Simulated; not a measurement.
# PF6Mg, r2SCAN: a self-consistent calculation at fixed positions

Program: an electronic-structure code (development build), plane waves with its own PAW datasets. The cell is a known structure type with other elements put in, at an estimated volume. It was generated, and needn't be a real material.

## Input

Lengths are in Å, energies in eV and positions fractional. Keys for the starting density, mixing and convergence are left out.

```yaml
crystal:
  lattice:
    - [5.269184, 0.0, 0.0]
    - [-2.634592, 4.563252, 0.0]
    - [0.0, -3.042165, 4.534334]
  atoms:
    - { symbol: P, position: [0.0, 0.0, 0.0] }
    - { symbol: F, position: [0.245, 0.9, 0.76] }
    - { symbol: F, position: [0.86, 0.105, 0.76] }
    - { symbol: F, position: [0.655, 0.515, 0.76] }
    - { symbol: F, position: [0.755, 0.1, 0.24] }
    - { symbol: F, position: [0.14, 0.895, 0.24] }
    - { symbol: F, position: [0.345, 0.485, 0.24] }
    - { symbol: Mg, position: [0.5, 0.0, 0.5] }
kpoints:
  mp_grid: { grid: [4, 5, 4], shift: [0.0, 0.5, 0.5] }
magnetization:
  spin_polarized: false
scf:
  occupations: { method: fermi_dirac, width: 0.0446 }
  lower_state_search: "off"
hamiltonian:
  pseudopotentials: { kind: paw }
  xc: r2scan
basis:
  ecutwfc: 500
```

## Result

- Free energy: -7547.3664 eV per cell, -943.4208 eV per atom (its zero depends on the PAW datasets)
- Energy extrapolated to zero smearing: -7547.3484 eV per cell
- Valence electrons: 57
- k-points at the start of the run: 40
- Spin: not polarised

Electrons near each atom are the smooth valence density's integral over a sphere (radii in Å: P 1.39, F 0.96, Mg 1.40). The spheres may overlap, only waves up to 11 Å⁻¹ are summed, and the values aren't ionic charges.

| Atom | Electrons |
|---|---|
| P 1 | 5.01 |
| F 2 | 6.71 |
| F 3 | 6.71 |
| F 4 | 6.71 |
| F 5 | 6.71 |
| F 6 | 6.71 |
| F 7 | 6.71 |
| Mg 8 | 9.48 |

Long-wave Fourier components of the smooth valence density, as its integral over the cell times exp(-iG·r), in electrons:

| h k l | d, Å | Re | Im |
|---|---|---|---|
| 0 0 1 | 4.534 | -3.02 | 0.00 |
| 0 1 -1 | 4.326 | -4.11 | 0.00 |
| 1 0 0 | 4.326 | -4.11 | 0.00 |
| 1 -1 0 | 4.326 | -4.11 | 0.00 |
| 1 0 -1 | 3.789 | 17.0 | 0.00 |
| 1 -1 1 | 3.789 | 17.0 | 0.00 |
| 0 1 0 | 3.789 | 17.0 | 0.00 |
| 0 1 -2 | 2.727 | 1.69 | 0.00 |
| 1 0 1 | 2.727 | 1.69 | 0.00 |
| 1 -1 -1 | 2.727 | 1.69 | 0.00 |
| 1 1 -1 | 2.635 | -5.63 | 0.00 |
| 1 -2 1 | 2.635 | -5.64 | 0.00 |
| 2 -1 0 | 2.635 | -5.64 | 0.00 |
| 0 1 1 | 2.337 | -5.95 | 0.00 |

This state isn't known to be the ground state.
